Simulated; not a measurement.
# Rh2Ga3VCl2, a composed functional: a self-consistent calculation at fixed positions

Program: an electronic-structure code (development build), plane waves with its own PAW datasets. The cell is a stack of two films. It was generated, and needn't be a real material.

## Input

Lengths are in Å, energies in eV and positions fractional. Keys for the starting density, mixing and convergence are left out.

```yaml
crystal:
  lattice:
    - [6.214194, 0.134948, -0.140447]
    - [0.583458, -3.79143, -0.039407]
    - [-0.147476, 0.041882, 6.60237]
  atoms:
    - { symbol: Rh, position: [0.016222, 0.271624, 0.368708] }
    - { symbol: Rh, position: [0.295109, 0.642064, 0.388199] }
    - { symbol: Ga, position: [0.983014, 0.777924, 0.127221] }
    - { symbol: Ga, position: [0.344482, 0.108691, 0.108564] }
    - { symbol: Ga, position: [0.631187, 0.472015, 0.145912] }
    - { symbol: V, position: [0.356437, 0.262068, 0.75524] }
    - { symbol: Cl, position: [0.619598, 0.7709, 0.902972] }
    - { symbol: Cl, position: [0.113329, 0.75793, 0.614806] }
kpoints:
  mp_grid: { grid: [3, 5, 3], shift: [0.0, 0.0, 0.0] }
magnetization:
  spin_polarized: false
scf:
  occupations: { method: fermi_dirac }
  lower_state_search: "off"
hamiltonian:
  pseudopotentials: { kind: paw }
  xc:
    exchange: { pbe: { weight: 1.0, kappa: 0.793, mu: 0.2667 } }
    correlation: pbe
basis:
  ecutwfc: 420
```

## Result

- Free energy: -29383.8055 eV per cell, -3672.9757 eV per atom (its zero depends on the PAW datasets)
- Energy extrapolated to zero smearing: -29383.6618 eV per cell
- Valence electrons: 100
- k-points at the start of the run: 23
- Spin: not polarised

Electrons near each atom are the smooth valence density's integral over a sphere (radii in Å: Rh 1.40, Ga 1.40, V 1.40, Cl 1.28). The spheres may overlap, only waves up to 11 Å⁻¹ are summed, and the values aren't ionic charges.

| Atom | Electrons |
|---|---|
| Rh 1 | 16.43 |
| Rh 2 | 17.01 |
| Ga 3 | 12.15 |
| Ga 4 | 12.33 |
| Ga 5 | 12.58 |
| V 6 | 11.94 |
| Cl 7 | 6.55 |
| Cl 8 | 6.87 |

Long-wave Fourier components of the smooth valence density, as its integral over the cell times exp(-iG·r), in electrons:

| h k l | d, Å | Re | Im |
|---|---|---|---|
| 0 0 1 | 6.597 | 3.32 | -27.6 |
| 1 0 0 | 6.158 | 1.03 | -24.8 |
| 1 0 -1 | 4.600 | -14.5 | 26.4 |
| 1 0 1 | 4.409 | -13.6 | 2.93 |
| 0 1 0 | 3.803 | -9.92 | -1.64 |
| 1 1 0 | 3.442 | 0.15 | 0.49 |
| 0 1 -1 | 3.315 | 5.12 | -5.64 |
| 0 0 2 | 3.298 | -6.89 | -4.66 |
| 0 1 1 | 3.275 | 11.0 | 8.69 |
| 1 1 -1 | 3.099 | -1.45 | 13.0 |
| 2 0 0 | 3.079 | 5.05 | 6.16 |
| 1 -1 0 | 3.062 | 8.68 | -10.4 |
| 1 1 1 | 3.007 | -22.5 | -10.1 |
| 1 0 -2 | 2.961 | -4.02 | -2.20 |

This state isn't known to be the ground state.
